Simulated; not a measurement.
# La2O6MgGe, PBE: a self-consistent calculation at fixed positions

Program: an electronic-structure code (development build), plane waves with its own PAW datasets. The cell is a crystal's, with a point defect. It was generated, and needn't be a real material.

## Input

Lengths are in Å, energies in eV and positions fractional. Keys for the starting density, mixing and convergence are left out.

```yaml
crystal:
  lattice:
    - [2.820326, 1.509577, 4.524476]
    - [-2.900342, 1.734751, 4.493467]
    - [0.154999, -3.198482, 4.492552]
  atoms:
    - { symbol: La, position: [0.756857, 0.74217, 0.787742] }
    - { symbol: O, position: [0.494263, 0.505332, 0.487768] }
    - { symbol: Mg, position: [0.001331, 0.985206, 0.995447] }
    - { symbol: O, position: [0.677997, 0.269318, 0.813975] }
    - { symbol: O, position: [0.75804, 0.679549, 0.273454] }
    - { symbol: O, position: [0.234825, 0.785881, 0.715278] }
    - { symbol: O, position: [0.272705, 0.32317, 0.724691] }
    - { symbol: Ge, position: [0.712447, 0.203762, 0.383126] }
    - { symbol: O, position: [0.350652, 0.717339, 0.237797] }
    - { symbol: La, position: [0.266183, 0.241295, 0.251541] }
kpoints:
  mp_grid: { grid: [4, 4, 4], shift: [0.5, 0.0, 0.5] }
magnetization:
  spin_polarized: false
scf:
  occupations: { method: fermi_dirac, width: 0.0129 }
hamiltonian:
  pseudopotentials: { kind: paw }
  xc: pbe
total_charge: 2
basis:
  ecutwfc: 420
```

## Result

- Free energy: -22140.9778 eV per cell, -2214.0978 eV per atom (its zero depends on the PAW datasets)
- Energy extrapolated to zero smearing: -22140.9759 eV per cell
- Valence electrons: 80
- k-points at the start of the run: 32
- Spin: not polarised

Electrons near each atom are the smooth valence density's integral over a sphere (radii in Å: La 1.40, O 0.95, Mg 1.40, Ge 1.40). The spheres may overlap, only waves up to 11 Å⁻¹ are summed, and the values aren't ionic charges.

| Atom | Electrons |
|---|---|
| La 1 | 8.17 |
| O 2 | 5.61 |
| Mg 3 | 9.59 |
| O 4 | 5.52 |
| O 5 | 5.51 |
| O 6 | 5.53 |
| O 7 | 5.54 |
| Ge 8 | 13.71 |
| O 9 | 5.51 |
| La 10 | 8.09 |

Long-wave Fourier components of the smooth valence density, as its integral over the cell times exp(-iG·r), in electrons:

| h k l | d, Å | Re | Im |
|---|---|---|---|
| 0 1 0 | 4.753 | 1.46 | -4.87 |
| 0 0 1 | 4.520 | -4.03 | -3.08 |
| 1 1 1 | 4.503 | -6.84 | -3.88 |
| 1 0 0 | 4.495 | -5.18 | 6.23 |
| 1 0 1 | 4.077 | 15.7 | -0.07 |
| 1 1 0 | 3.932 | 16.1 | 6.26 |
| 0 1 1 | 3.859 | 5.57 | 6.44 |
| 0 1 -1 | 2.896 | 10.7 | 6.28 |
| 1 -1 0 | 2.853 | 6.13 | -2.05 |
| 1 2 1 | 2.806 | 6.64 | 0.83 |
| 2 1 1 | 2.769 | 17.0 | 3.16 |
| 1 1 2 | 2.754 | 9.54 | 9.19 |
| 1 0 -1 | 2.705 | 6.31 | -6.17 |
| 1 -1 1 | 2.503 | 11.4 | 0.39 |

This state isn't known to be the ground state.
